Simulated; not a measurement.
# Co6Mo2, a composed functional: a self-consistent calculation at fixed positions

Program: an electronic-structure code (development build), plane waves with its own PAW datasets. The cell is a known structure type with other elements put in, then strained and with its atoms displaced. It was generated, and needn't be a real material.

## Input

Lengths are in Å, energies in eV and positions fractional. Keys for the starting density, mixing and convergence are left out.

```yaml
crystal:
  lattice:
    - [2.524592, 4.473177, 0.006297]
    - [-2.527628, 4.474929, -0.027659]
    - [0.027323, -0.009924, 4.18416]
  atoms:
    - { symbol: Co, position: [0.779717, 0.813628, 0.248107] }
    - { symbol: Co, position: [0.171282, 0.672888, 0.731609] }
    - { symbol: Co, position: [0.337123, 0.864045, 0.238771] }
    - { symbol: Co, position: [0.181157, 0.141035, 0.749699] }
    - { symbol: Co, position: [0.876105, 0.320922, 0.268491] }
    - { symbol: Co, position: [0.662549, 0.156527, 0.733718] }
    - { symbol: Mo, position: [0.36884, 0.326404, 0.283119] }
    - { symbol: Mo, position: [0.691035, 0.649173, 0.713261] }
kpoints:
  mp_grid: { grid: [3, 2, 3], shift: [0, 0, 0] }
magnetization:
  spin_polarized: false
scf:
  occupations: { method: fermi_dirac }
hamiltonian:
  pseudopotentials: { kind: paw }
  xc: { exchange: pbesol, correlation: pbesol, exx: { coeff: 0.271 } }
basis:
  ecutwfc: 420
```

## Result

The hybrid ran on the mesh above. Its free energy and density were then corrected to a 4×4×4 mesh, by adding the change that a PBEsol run showed between the two meshes.

- Free energy: -40434.2164 eV per cell, -5054.2771 eV per atom (its zero depends on the PAW datasets)
- Valence electrons: 130
- k-points at the start of the run: 10
- Spin: not polarised

Electrons near each atom are the smooth valence density's integral over a sphere (radii in Å: Co 1.39, Mo 1.40). The spheres may overlap, only waves up to 11 Å⁻¹ are summed, and the values aren't ionic charges.

| Atom | Electrons |
|---|---|
| Co 1 | 17.54 |
| Co 2 | 17.10 |
| Co 3 | 17.34 |
| Co 4 | 17.23 |
| Co 5 | 17.26 |
| Co 6 | 17.29 |
| Mo 7 | 12.88 |
| Mo 8 | 13.01 |

Long-wave Fourier components of the smooth valence density, as its integral over the cell times exp(-iG·r), in electrons:

| h k l | d, Å | Re | Im |
|---|---|---|---|
| 1 1 0 | 4.474 | -4.21 | -6.44 |
| 0 1 0 | 4.400 | 8.70 | -0.08 |
| 1 0 0 | 4.398 | 0.20 | 0.58 |
| 0 0 1 | 4.184 | -8.08 | -0.08 |
| 1 1 -1 | 3.063 | 14.0 | -9.82 |
| 0 1 -1 | 3.053 | -3.27 | 1.61 |
| 1 1 1 | 3.049 | -14.3 | 6.23 |
| 1 0 1 | 3.045 | 10.1 | 0.43 |
| 1 0 -1 | 3.018 | -9.72 | -4.29 |
| 0 1 1 | 3.011 | 9.36 | 2.29 |
| 1 2 0 | 2.569 | -9.24 | -9.78 |
| 2 1 0 | 2.568 | -8.45 | -16.7 |
| 1 -1 0 | 2.526 | -10.7 | -1.42 |
| 2 2 0 | 2.237 | -36.1 | 5.26 |

This state isn't known to be the ground state.
